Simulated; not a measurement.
# F6PdZn, revPBE +U with spin-orbit coupling: a self-consistent calculation at fixed positions

Program: an electronic-structure code (development build), plane waves with its own PAW datasets. The cell is strained, with displaced atoms. It was generated, and needn't be a real material.

## Input

Lengths are in Å, energies in eV and positions fractional. Keys for the starting density, mixing and convergence are left out.

```yaml
crystal:
  lattice:
    - [2.47272, 4.33965, 0.004475]
    - [-2.691409, 4.465911, -0.077207]
    - [0.148198, -2.973899, 4.716307]
  atoms:
    - { symbol: F, position: [0.26239, 0.623374, 0.787618] }
    - { symbol: F, position: [0.908022, 0.249824, 0.788242] }
    - { symbol: F, position: [0.628007, 0.909009, 0.770562] }
    - { symbol: F, position: [0.753372, 0.360442, 0.217707] }
    - { symbol: F, position: [0.087872, 0.754776, 0.226004] }
    - { symbol: F, position: [0.358542, 0.089959, 0.216878] }
    - { symbol: Pd, position: [0.006606, 0.984582, 0.998697], spin: 1, spin_axis: [0.02657, -0.53319, 0.84558] }
    - { symbol: Zn, position: [0.495527, 0.511998, 0.499584] }
kpoints:
  mp_grid: { grid: [4, 4, 4], shift: [0.0, 0.0, 0.0] }
magnetization:
  noncollinear: true
  spin_orbit: true
scf:
  occupations: { method: fermi_dirac }
hamiltonian:
  pseudopotentials: { kind: paw_fr }
  xc: revpbe
  hubbard:
    projectors: all-electron-ortho-atomic
    sites: [{ species: Pd, l: d, u: 3.18, j: 0.9 }]
basis:
  ecutwfc: 420
```

## Result

- Free energy: -15157.3091 eV per cell, -1894.6636 eV per atom (its zero depends on the PAW datasets)
- Energy extrapolated to zero smearing: -15157.3091 eV per cell
- Valence electrons: 72
- k-points at the start of the run: 64
- Spin: spinor wavefunctions, with every site's spin moment under 0.01 μB

Electrons near each atom are the smooth valence density's integral over a sphere (radii in Å: F 0.96, Pd 1.40, Zn 1.40). The spheres may overlap, only waves up to 11 Å⁻¹ are summed, and the values aren't ionic charges.

| Atom | Electrons |
|---|---|
| F 1 | 6.74 |
| F 2 | 6.66 |
| F 3 | 6.75 |
| F 4 | 6.72 |
| F 5 | 6.69 |
| F 6 | 6.77 |
| Pd 7 | 18.47 |
| Zn 8 | 10.92 |

Eigenvalues of the Hubbard occupation matrices (spin and orbital together):

- Pd 7 4d: 0.48 0.48 0.49 0.49 0.98 0.98 0.98 0.98 0.98 0.98

Long-wave Fourier components of the smooth valence density, as its integral over the cell times exp(-iG·r), in electrons:

| h k l | d, Å | Re | Im |
|---|---|---|---|
| 0 0 1 | 4.690 | 12.0 | 0.03 |
| 0 1 0 | 4.283 | 6.53 | 1.65 |
| 1 1 -1 | 4.216 | 6.73 | 0.93 |
| 1 0 0 | 4.184 | 6.13 | -1.02 |
| 0 1 -1 | 3.882 | 25.5 | 0.25 |
| 1 1 0 | 3.704 | 26.0 | -0.26 |
| 1 0 -1 | 3.674 | 25.8 | 0.47 |
| 1 1 -2 | 2.768 | 16.1 | -1.27 |
| 1 0 1 | 2.762 | 16.0 | -1.38 |
| 0 1 1 | 2.736 | 15.5 | -0.55 |
| 1 2 -1 | 2.604 | 5.01 | 0.15 |
| 1 -1 0 | 2.579 | 3.78 | -0.05 |
| 2 1 -1 | 2.497 | 1.14 | -0.42 |
| 0 1 -2 | 2.432 | 1.07 | 2.25 |

This state isn't known to be the ground state.
